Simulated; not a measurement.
# S2HoNa, a composed functional: a self-consistent calculation at fixed positions

Program: an electronic-structure code (development build), plane waves with its own PAW datasets. The cell is a crystal's, with a point defect. It was generated, and needn't be a real material.

## Input

Lengths are in Å, energies in eV and positions fractional. Keys for the starting density, mixing and convergence are left out.

```yaml
crystal:
  lattice:
    - [1.955576, 3.396743, 0.004743]
    - [-1.968463, 3.404184, 0.004213]
    - [0.005181, -2.258326, 6.602905]
  atoms:
    - { symbol: S, position: [0.989202, 0.00646, 0.976706] }
    - { symbol: Ho, position: [0.234939, 0.247491, 0.788144] }
    - { symbol: S, position: [0.715028, 0.781095, 0.249374] }
    - { symbol: Na, position: [0.507463, 0.534404, 0.484085] }
kpoints:
  mp_grid: { grid: [5, 5, 3], shift: [0.0, 0.0, 0.5] }
magnetization:
  spin_polarized: false
scf:
  occupations: { method: cold, width: 0.0413 }
  lower_state_search: "off"
hamiltonian:
  pseudopotentials: { kind: paw }
  xc: { exchange: pbe, correlation: pbe }
basis:
  ecutwfc: 420
```

## Result

- Free energy: -14608.1089 eV per cell, -3652.0272 eV per atom (its zero depends on the PAW datasets)
- Energy extrapolated to zero smearing: -14608.1130 eV per cell
- Valence electrons: 42
- k-points at the start of the run: 38
- Spin: not polarised

Electrons near each atom are the smooth valence density's integral over a sphere (radii in Å: S 1.32, Ho 1.40, Na 1.40). The spheres may overlap, only waves up to 11 Å⁻¹ are summed, and the values aren't ionic charges.

| Atom | Electrons |
|---|---|
| S 1 | 5.39 |
| Ho 2 | 19.13 |
| S 3 | 5.10 |
| Na 4 | 8.44 |

Long-wave Fourier components of the smooth valence density, as the integral over the cell of the density times exp(-iG·r), in electrons:

| h k l | d, Å | Re | Im |
|---|---|---|---|
| 0 0 1 | 6.606 | 1.35 | 12.9 |
| 0 1 0 | 3.356 | -2.72 | -10.1 |
| 1 1 -1 | 3.350 | -8.23 | 12.5 |
| 1 0 0 | 3.345 | -3.04 | -10.8 |
| 0 0 2 | 3.303 | -6.36 | 9.28 |
| 1 1 0 | 3.219 | -7.50 | -3.21 |
| 0 1 -1 | 3.219 | -7.26 | -5.83 |
| 1 0 -1 | 3.209 | -6.56 | -6.66 |
| 0 1 1 | 2.807 | 23.6 | -3.73 |
| 1 0 1 | 2.802 | 23.8 | -0.44 |
| 1 1 -2 | 2.800 | 21.0 | 3.66 |
| 1 1 1 | 2.584 | -5.83 | -8.85 |
| 0 1 -2 | 2.581 | -10.0 | 10.7 |
| 1 0 -2 | 2.576 | -10.4 | 9.45 |

This state isn't known to be the ground state. Spin polarisation was switched off, and a magnetic state may lie much lower.
